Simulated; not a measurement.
# PtCs2Cl6I, r2SCAN: a self-consistent calculation at fixed positions

Program: an electronic-structure code (development build), plane waves with its own PAW datasets. The cell is a crystal's, with a point defect. It was generated, and needn't be a real material.

## Input

Lengths are in Å, energies in eV and positions fractional. Keys for the starting density, mixing and convergence are left out.

```yaml
crystal:
  lattice:
    - [-0.001915, 5.416318, 5.432643]
    - [5.54977, -0.073006, 5.503734]
    - [5.460341, 5.39798, 0.016423]
  atoms:
    - { symbol: Pt, position: [0.031352, 0.95993, 0.98631] }
    - { symbol: Cs, position: [0.238667, 0.238586, 0.257711] }
    - { symbol: Cs, position: [0.732689, 0.749272, 0.753776] }
    - { symbol: Cl, position: [0.793098, 0.209493, 0.203298] }
    - { symbol: Cl, position: [0.241712, 0.769493, 0.243288] }
    - { symbol: Cl, position: [0.212006, 0.779067, 0.746995] }
    - { symbol: Cl, position: [0.770637, 0.242577, 0.73164] }
    - { symbol: Cl, position: [0.256579, 0.217582, 0.76069] }
    - { symbol: Cl, position: [0.763709, 0.79969, 0.258812] }
    - { symbol: I, position: [0.534247, 0.501922, 0.412025] }
kpoints:
  mp_grid: { grid: [3, 3, 3], shift: [0.5, 0.5, 0.0] }
magnetization:
  spin_polarized: false
scf:
  occupations: { method: fermi_dirac, width: 0.0337 }
  lower_state_search: "off"
hamiltonian:
  pseudopotentials: { kind: paw }
  xc: r2scan
basis:
  ecutwfc: 500
```

## Result

- Free energy: -37948.4561 eV per cell, -3794.8456 eV per atom (its zero depends on the PAW datasets)
- Energy extrapolated to zero smearing: -37948.4507 eV per cell
- Valence electrons: 95
- k-points at the start of the run: 14
- Spin: not polarised

Electrons near each atom are the smooth valence density's integral over a sphere (radii in Å: Pt 1.40, Cs 1.40, Cl 1.28, I 1.40). The spheres may overlap, only waves up to 11 Å⁻¹ are summed, and the values aren't ionic charges.

| Atom | Electrons |
|---|---|
| Pt 1 | 16.72 |
| Cs 2 | 6.67 |
| Cs 3 | 6.67 |
| Cl 4 | 6.16 |
| Cl 5 | 6.16 |
| Cl 6 | 6.24 |
| Cl 7 | 6.09 |
| Cl 8 | 6.13 |
| Cl 9 | 6.19 |
| I 10 | 14.93 |

Long-wave Fourier components of the smooth valence density, as its integral over the cell times exp(-iG·r), in electrons:

| h k l | d, Å | Re | Im |
|---|---|---|---|
| 0 1 0 | 6.406 | 7.75 | 3.90 |
| 1 0 0 | 6.296 | 5.23 | -0.04 |
| 1 1 1 | 6.293 | 5.67 | -2.80 |
| 0 0 1 | 6.268 | 4.26 | -5.96 |
| 0 1 1 | 5.505 | 25.9 | 9.38 |
| 1 1 0 | 5.459 | 28.5 | -3.27 |
| 1 0 1 | 5.443 | 27.3 | 2.03 |
| 1 2 1 | 3.907 | 25.1 | 9.54 |
| 1 -1 0 | 3.903 | 24.1 | -7.29 |
| 0 1 -1 | 3.874 | 22.8 | -3.73 |
| 1 0 -1 | 3.846 | 21.1 | -10.4 |
| 1 1 2 | 3.839 | 20.0 | 6.81 |
| 2 1 1 | 3.836 | 24.7 | 6.11 |
| 0 2 1 | 3.347 | 1.05 | -0.62 |

This state isn't known to be the ground state.
